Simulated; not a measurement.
# Sr2F2Zn2P2, a composed functional: a self-consistent calculation at fixed positions

Program: an electronic-structure code (development build), plane waves with its own PAW datasets. The cell is strained, with displaced atoms. It was generated, and needn't be a real material.

## Input

Lengths are in Å, energies in eV and positions fractional. Keys for the starting density, mixing and convergence are left out.

```yaml
crystal:
  lattice:
    - [4.001619, -2.5e-05, -0.036792]
    - [-2.5e-05, 3.943058, 0.038856]
    - [-0.082239, 0.086853, 8.615066]
  atoms:
    - { symbol: Sr, position: [0.262239, 0.258499, 0.347274] }
    - { symbol: Sr, position: [0.738532, 0.739947, 0.649916] }
    - { symbol: F, position: [0.248047, 0.729838, 0.50698] }
    - { symbol: F, position: [0.762138, 0.251548, 0.494933] }
    - { symbol: Zn, position: [0.257809, 0.770835, 0.007036] }
    - { symbol: Zn, position: [0.742969, 0.281916, 0.996546] }
    - { symbol: P, position: [0.77299, 0.737426, 0.171561] }
    - { symbol: P, position: [0.234104, 0.242266, 0.83061] }
kpoints:
  mp_grid: { grid: [5, 5, 2], shift: [0.0, 0.0, 0.5] }
magnetization:
  spin_polarized: false
scf:
  occupations: { method: fermi_dirac }
  lower_state_search: "off"
hamiltonian:
  pseudopotentials: { kind: paw }
  xc: { exchange: { pbe: 0.42, rpbe: 0.58 }, correlation: pbe }
basis:
  ecutwfc: 420
```

## Result

- Free energy: -16883.8235 eV per cell, -2110.4779 eV per atom (its zero depends on the PAW datasets)
- Energy extrapolated to zero smearing: -16883.8230 eV per cell
- Valence electrons: 68
- k-points at the start of the run: 25
- Spin: not polarised

Electrons near each atom are the smooth valence density's integral over a sphere (radii in Å: Sr 1.40, F 0.96, Zn 1.40, P 1.39). The spheres may overlap, only waves up to 11 Å⁻¹ are summed, and the values aren't ionic charges.

| Atom | Electrons |
|---|---|
| Sr 1 | 8.15 |
| Sr 2 | 8.16 |
| F 3 | 6.78 |
| F 4 | 6.77 |
| Zn 5 | 11.43 |
| Zn 6 | 11.43 |
| P 7 | 4.67 |
| P 8 | 4.65 |

Long-wave Fourier components of the smooth valence density, as its integral over the cell times exp(-iG·r), in electrons:

| h k l | d, Å | Re | Im |
|---|---|---|---|
| 0 0 1 | 8.613 | 3.11 | -0.29 |
| 0 0 2 | 4.306 | 24.5 | -0.62 |
| 1 0 0 | 4.001 | -0.53 | -0.03 |
| 0 1 0 | 3.942 | -2.31 | 0.05 |
| 1 0 -1 | 3.655 | 4.20 | -0.02 |
| 0 1 1 | 3.612 | -3.95 | 0.17 |
| 1 0 1 | 3.603 | -5.36 | -0.18 |
| 0 1 -1 | 3.558 | 4.99 | -0.09 |
| 1 0 -2 | 2.959 | -10.0 | 0.17 |
| 0 1 2 | 2.937 | 12.3 | 0.25 |
| 1 0 2 | 2.904 | 9.09 | 0.09 |
| 0 1 -2 | 2.879 | -14.2 | 0.01 |
| 0 0 3 | 2.871 | 10.8 | -0.06 |
| 1 1 0 | 2.809 | 15.0 | -2.61 |

This state isn't known to be the ground state.
